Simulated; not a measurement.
# BaGe2Mn2, r2SCAN: a self-consistent calculation at fixed positions

Program: an electronic-structure code (development build), plane waves with its own PAW datasets. The cell is a slab in vacuum. It was generated, and needn't be a real material.

## Input

Lengths are in Å, energies in eV and positions fractional. Keys for the starting density, mixing and convergence are left out.

```yaml
crystal:
  lattice:
    - [6.98964, 0.0, 0.0]
    - [1.15674, -3.791416, 0.0]
    - [0.0, 0.0, 15.900409]
  atoms:
    - { symbol: Ba, position: [0.053204, 0.967385, 0.07016] }
    - { symbol: Ge, position: [0.394592, 0.295855, 0.155119] }
    - { symbol: Ge, position: [0.877926, 0.554235, 0.225428] }
    - { symbol: Mn, position: [0.508162, 0.239975, 0.010043] }
    - { symbol: Mn, position: [0.598564, 0.70755, 0.130545] }
kpoints:
  mp_grid: { grid: [3, 5, 1], shift: [0.0, 0.0, 0.0] }
magnetization:
  spin_polarized: false
scf:
  occupations: { method: gaussian, width: 0.1482 }
  lower_state_search: "off"
hamiltonian:
  pseudopotentials: { kind: paw }
  xc: r2scan
basis:
  ecutwfc: 500
```

## Result

- Free energy: -22370.3472 eV per cell, -4474.0694 eV per atom (its zero depends on the PAW datasets)
- Energy extrapolated to zero smearing: -22370.3233 eV per cell
- Valence electrons: 68
- k-points at the start of the run: 8
- Spin: not polarised

Electrons near each atom are the smooth valence density's integral over a sphere (radii in Å: Ba 1.40, Ge 1.40, Mn 1.40). The spheres may overlap, only waves up to 11 Å⁻¹ are summed, and the values aren't ionic charges.

| Atom | Electrons |
|---|---|
| Ba 1 | 7.35 |
| Ge 2 | 12.96 |
| Ge 3 | 12.63 |
| Mn 4 | 14.01 |
| Mn 5 | 14.37 |

Long-wave Fourier components of the smooth valence density, as its integral over the cell times exp(-iG·r), in electrons:

| h k l | d, Å | Re | Im |
|---|---|---|---|
| 0 0 1 | 15.900 | 43.2 | -40.9 |
| 0 0 2 | 7.950 | 0.88 | -38.6 |
| 1 0 0 | 6.685 | -18.8 | 7.26 |
| 1 0 1 | 6.163 | -12.1 | 6.26 |
| 1 0 -1 | 6.163 | -26.1 | -4.36 |
| 0 0 3 | 5.300 | -13.0 | -9.27 |
| 1 0 2 | 5.117 | -11.4 | 7.31 |
| 1 0 -2 | 5.117 | -14.7 | -20.1 |
| 1 0 3 | 4.153 | -3.65 | 10.7 |
| 1 0 -3 | 4.153 | 7.62 | -14.9 |
| 0 0 4 | 3.975 | -0.36 | 7.32 |
| 1 1 0 | 3.809 | -13.4 | 5.58 |
| 0 1 0 | 3.791 | -11.0 | -6.03 |
| 1 1 1 | 3.704 | -6.06 | 22.3 |

This state isn't known to be the ground state.
